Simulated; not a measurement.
# Zn2GaAuS4, r2SCAN: a self-consistent calculation at fixed positions

Program: an electronic-structure code (development build), plane waves with its own PAW datasets. The cell is a known structure type with other elements put in, then strained and with its atoms displaced. It was generated, and needn't be a real material.

## Input

Lengths are in Å, energies in eV and positions fractional. Keys for the starting density, mixing and convergence are left out.

```yaml
crystal:
  lattice:
    - [0.044326, 5.30961, 0.02487]
    - [5.368329, 0.044326, -0.047125]
    - [2.752846, 2.652417, -5.293662]
  atoms:
    - { symbol: Zn, position: [0.714156, 0.222992, 0.529552] }
    - { symbol: Zn, position: [0.257118, 0.74255, 0.454599] }
    - { symbol: Ga, position: [0.021942, 0.034143, 0.98483] }
    - { symbol: Au, position: [0.478039, 0.4686, 0.024118] }
    - { symbol: S, position: [0.611622, 0.587705, 0.283197] }
    - { symbol: S, position: [0.375885, 0.952629, 0.753272] }
    - { symbol: S, position: [0.15936, 0.13404, 0.211124] }
    - { symbol: S, position: [0.901262, 0.356387, 0.709372] }
kpoints:
  mp_grid: { grid: [4, 4, 4], shift: [0.0, 0.0, 0.0] }
magnetization:
  spin_polarized: false
scf:
  occupations: { method: gaussian, width: 0.03 }
  lower_state_search: "off"
hamiltonian:
  pseudopotentials: { kind: paw }
  xc: r2scan
basis:
  ecutwfc: 500
```

## Result

- Free energy: -27229.9394 eV per cell, -3403.7424 eV per atom (its zero depends on the PAW datasets)
- Energy extrapolated to zero smearing: -27229.9394 eV per cell
- Valence electrons: 80
- k-points at the start of the run: 36
- Spin: not polarised

Electrons near each atom are the smooth valence density's integral over a sphere (radii in Å: Zn 1.40, Ga 1.40, Au 1.40, S 1.32). The spheres may overlap, only waves up to 11 Å⁻¹ are summed, and the values aren't ionic charges.

| Atom | Electrons |
|---|---|
| Zn 1 | 12.27 |
| Zn 2 | 11.61 |
| Ga 3 | 12.65 |
| Au 4 | 18.27 |
| S 5 | 5.64 |
| S 6 | 5.92 |
| S 7 | 6.06 |
| S 8 | 5.63 |

Long-wave Fourier components of the smooth valence density, as its integral over the cell times exp(-iG·r), in electrons:

| h k l | d, Å | Re | Im |
|---|---|---|---|
| 0 0 1 | 5.282 | 5.87 | -2.25 |
| 0 1 1 | 4.819 | 2.21 | 0.62 |
| 1 0 0 | 4.762 | -7.84 | -5.31 |
| 0 1 0 | 4.751 | -2.62 | -8.34 |
| 1 0 1 | 4.726 | -6.46 | -1.44 |
| 1 1 1 | 3.806 | 4.77 | -5.97 |
| 1 -1 0 | 3.743 | 5.56 | -1.51 |
| 1 1 2 | 3.096 | 36.6 | 14.2 |
| 1 -1 -1 | 3.082 | 38.2 | 9.98 |
| 1 1 0 | 3.080 | 35.0 | -6.40 |
| 1 -1 1 | 3.027 | 37.5 | -10.8 |
| 0 1 2 | 2.968 | -12.3 | 0.29 |
| 1 0 -1 | 2.947 | 3.92 | -7.16 |
| 1 0 2 | 2.922 | 2.65 | 1.76 |

This state isn't known to be the ground state.
